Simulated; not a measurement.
# Cu2TiAl, PBE: a self-consistent calculation at fixed positions

Program: an electronic-structure code (development build), plane waves with its own PAW datasets. The cell is a known structure type with other elements put in, at an estimated volume. It was generated, and needn't be a real material.

## Input

Lengths are in Å, energies in eV and positions fractional. Keys for the starting density, mixing and convergence are left out.

```yaml
crystal:
  lattice:
    - [0.0, 2.910898, 2.910898]
    - [2.910898, 0.0, 2.910898]
    - [2.910898, 2.910898, 0.0]
  atoms:
    - { symbol: Cu, position: [0.25, 0.25, 0.25] }
    - { symbol: Cu, position: [0.75, 0.75, 0.75] }
    - { symbol: Ti, position: [0.5, 0.5, 0.5] }
    - { symbol: Al, position: [0.0, 0.0, 0.0] }
kpoints:
  mp_grid: { grid: [5, 5, 5], shift: [0.0, 0.0, 0.0] }
magnetization:
  spin_polarized: false
scf:
  occupations: { method: fermi_dirac, width: 0.0274 }
  lower_state_search: "off"
hamiltonian:
  pseudopotentials: { kind: paw }
  xc: pbe
basis:
  ecutwfc: 420
```

## Result

- Free energy: -16288.4779 eV per cell, -4072.1195 eV per atom (its zero depends on the PAW datasets)
- Energy extrapolated to zero smearing: -16288.4762 eV per cell
- Valence electrons: 53
- k-points at the start of the run: 10
- Spin: not polarised

Electrons near each atom are the smooth valence density's integral over a sphere (radii in Å: Cu 1.40, Ti 1.40, Al 1.40). The spheres may overlap, only waves up to 11 Å⁻¹ are summed, and the values aren't ionic charges.

| Atom | Electrons |
|---|---|
| Cu 1 | 18.92 |
| Cu 2 | 18.92 |
| Ti 3 | 11.18 |
| Al 4 | 2.52 |

Long-wave Fourier components of the smooth valence density, as its integral over the cell times exp(-iG·r), in electrons:

| h k l | d, Å | Re | Im |
|---|---|---|---|
| 0 1 0 | 3.361 | -7.14 | 0.00 |
| 1 0 0 | 3.361 | -7.14 | 0.00 |
| 1 1 1 | 3.361 | -7.14 | 0.00 |
| 0 0 1 | 3.361 | -7.14 | 0.00 |
| 0 1 1 | 2.911 | -21.1 | 0.00 |
| 1 0 1 | 2.911 | -21.1 | 0.00 |
| 1 1 0 | 2.911 | -21.1 | 0.00 |
| 1 1 2 | 2.058 | 28.0 | 0.00 |
| 1 2 1 | 2.058 | 28.0 | 0.00 |
| 1 -1 0 | 2.058 | 28.0 | 0.00 |
| 2 1 1 | 2.058 | 28.0 | 0.00 |
| 0 1 -1 | 2.058 | 28.0 | 0.00 |
| 1 0 -1 | 2.058 | 28.0 | 0.00 |
| 2 2 1 | 1.755 | -4.19 | 0.00 |

This state isn't known to be the ground state.
